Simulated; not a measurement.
# Sr2Rh2As2, PBE with spin-orbit coupling: a self-consistent calculation at fixed positions

Program: an electronic-structure code (development build), plane waves with its own PAW datasets. The cell is a known structure type with other elements put in, then strained and with its atoms displaced. It was generated, and needn't be a real material.

## Input

Lengths are in Å, energies in eV and positions fractional. Keys for the starting density, mixing and convergence are left out.

```yaml
crystal:
  lattice:
    - [4.540841, -0.078896, -0.003145]
    - [-2.338746, 3.842347, -0.073664]
    - [-0.005757, -0.159038, 8.448908]
  atoms:
    - { symbol: Sr, position: [0.977669, 0.007149, 0.998703] }
    - { symbol: Sr, position: [0.940081, 0.94122, 0.498532] }
    - { symbol: Rh, position: [0.357703, 0.687779, 0.753655] }
    - { symbol: Rh, position: [0.623399, 0.324346, 0.249191] }
    - { symbol: As, position: [0.294768, 0.680214, 0.252612] }
    - { symbol: As, position: [0.643072, 0.321756, 0.741011] }
kpoints:
  mp_grid: { grid: [5, 5, 2], shift: [0.0, 0.5, 0.5] }
magnetization:
  noncollinear: true
  spin_orbit: true
scf:
  occupations: { method: fermi_dirac }
hamiltonian:
  pseudopotentials: { kind: paw_fr }
  xc: pbe
basis:
  ecutwfc: 420
```

## Result

- Free energy: -29615.7186 eV per cell, -4935.9531 eV per atom (its zero depends on the PAW datasets)
- Energy extrapolated to zero smearing: -29615.6233 eV per cell
- Valence electrons: 84
- k-points at the start of the run: 25
- Spin: spinor wavefunctions, with every site's spin moment under 0.01 μB

Electrons near each atom are the smooth valence density's integral over a sphere (radii in Å: Sr 1.40, Rh 1.40, As 1.40). The spheres may overlap, only waves up to 11 Å⁻¹ are summed, and the values aren't ionic charges.

| Atom | Electrons |
|---|---|
| Sr 1 | 8.05 |
| Sr 2 | 8.07 |
| Rh 3 | 16.19 |
| Rh 4 | 16.18 |
| As 5 | 14.11 |
| As 6 | 14.11 |

Long-wave Fourier components of the smooth valence density, as its integral over the cell times exp(-iG·r), in electrons:

| h k l | d, Å | Re | Im |
|---|---|---|---|
| 0 0 1 | 8.444 | -0.59 | -0.03 |
| 0 0 2 | 4.222 | -37.8 | -0.26 |
| 1 -1 0 | 3.959 | -12.0 | -2.67 |
| 1 0 0 | 3.837 | -16.1 | -0.03 |
| 0 1 0 | 3.799 | -9.03 | 2.35 |
| 1 -1 1 | 3.609 | -4.85 | 3.03 |
| 1 -1 -1 | 3.560 | 5.10 | 0.24 |
| 1 0 -1 | 3.522 | 1.93 | 1.01 |
| 0 1 -1 | 3.516 | 2.62 | -2.36 |
| 1 0 1 | 3.465 | -0.87 | -4.46 |
| 0 1 1 | 3.416 | -1.35 | -0.86 |
| 1 -1 2 | 2.914 | 26.9 | 4.18 |
| 0 1 -2 | 2.880 | 27.3 | 0.58 |
| 1 0 -2 | 2.871 | 29.4 | 4.27 |

This state isn't known to be the ground state.
